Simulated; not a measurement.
# Tl4Sr2S6Li, r2SCAN: a self-consistent calculation at fixed positions

Program: an electronic-structure code (development build), plane waves with its own PAW datasets. The cell is a crystal's, with a point defect. It was generated, and needn't be a real material.

## Input

Lengths are in Å, energies in eV and positions fractional. Keys for the starting density, mixing and convergence are left out.

```yaml
crystal:
  lattice:
    - [8.588615, 0.002083, 0.053326]
    - [0.000991, 4.06262, 0.022406]
    - [-1.381955, 0.060277, 11.049077]
  atoms:
    - { symbol: Tl, position: [0.062264, 0.259292, 0.662212] }
    - { symbol: Tl, position: [0.933995, 0.764174, 0.341523] }
    - { symbol: Tl, position: [0.743788, 0.255265, 0.002599] }
    - { symbol: Tl, position: [0.246292, 0.733269, 0.997215] }
    - { symbol: Sr, position: [0.425148, 0.233328, 0.334927] }
    - { symbol: Sr, position: [0.596712, 0.744135, 0.652405] }
    - { symbol: S, position: [0.13698, 0.25263, 0.189787] }
    - { symbol: S, position: [0.865613, 0.765217, 0.806717] }
    - { symbol: S, position: [0.447341, 0.215941, 0.793178] }
    - { symbol: S, position: [0.539311, 0.72243, 0.21745] }
    - { symbol: S, position: [0.696815, 0.252874, 0.506809] }
    - { symbol: S, position: [0.310668, 0.778222, 0.488634] }
    - { symbol: Li, position: [0.961079, 0.263628, 0.887638] }
kpoints:
  mp_grid: { grid: [2, 5, 2], shift: [0.5, 0.0, 0.5] }
magnetization:
  spin_polarized: false
scf:
  occupations: { method: methfessel_paxton, width: 0.0767 }
  lower_state_search: "off"
hamiltonian:
  pseudopotentials: { kind: paw }
  xc: r2scan
basis:
  ecutwfc: 500
```

## Result

- Free energy: -58592.6179 eV per cell, -4507.1245 eV per atom (its zero depends on the PAW datasets)
- Energy extrapolated to zero smearing: -58592.6170 eV per cell
- Valence electrons: 111
- k-points at the start of the run: 10
- Spin: not polarised

Electrons near each atom are the smooth valence density's integral over a sphere (radii in Å: Tl 1.40, Sr 1.40, S 1.32, Li 1.40). The spheres may overlap, only waves up to 11 Å⁻¹ are summed, and the values aren't ionic charges.

| Atom | Electrons |
|---|---|
| Tl 1 | 11.12 |
| Tl 2 | 11.08 |
| Tl 3 | 11.14 |
| Tl 4 | 11.11 |
| Sr 5 | 8.22 |
| Sr 6 | 8.15 |
| S 7 | 5.10 |
| S 8 | 5.32 |
| S 9 | 5.09 |
| S 10 | 5.20 |
| S 11 | 5.23 |
| S 12 | 5.15 |
| Li 13 | 3.02 |

Long-wave Fourier components of the smooth valence density, as its integral over the cell times exp(-iG·r), in electrons:

| h k l | d, Å | Re | Im |
|---|---|---|---|
| 0 0 1 | 11.057 | -1.14 | 1.36 |
| 1 0 0 | 8.529 | 1.76 | 1.52 |
| 1 0 -1 | 7.175 | 7.04 | -4.02 |
| 1 0 1 | 6.398 | -2.50 | 1.98 |
| 0 0 2 | 5.529 | -0.17 | 2.84 |
| 1 0 -2 | 4.911 | 0.24 | -0.97 |
| 1 0 2 | 4.408 | -5.03 | 2.17 |
| 2 0 0 | 4.264 | 1.85 | 0.34 |
| 2 0 -1 | 4.146 | -27.1 | 0.30 |
| 0 1 0 | 4.062 | 0.37 | -2.09 |
| 2 0 1 | 3.830 | -10.3 | 0.10 |
| 0 1 1 | 3.827 | 4.02 | -2.48 |
| 0 1 -1 | 3.800 | -8.12 | -2.14 |
| 0 0 3 | 3.686 | 25.2 | 2.50 |

This state isn't known to be the ground state.
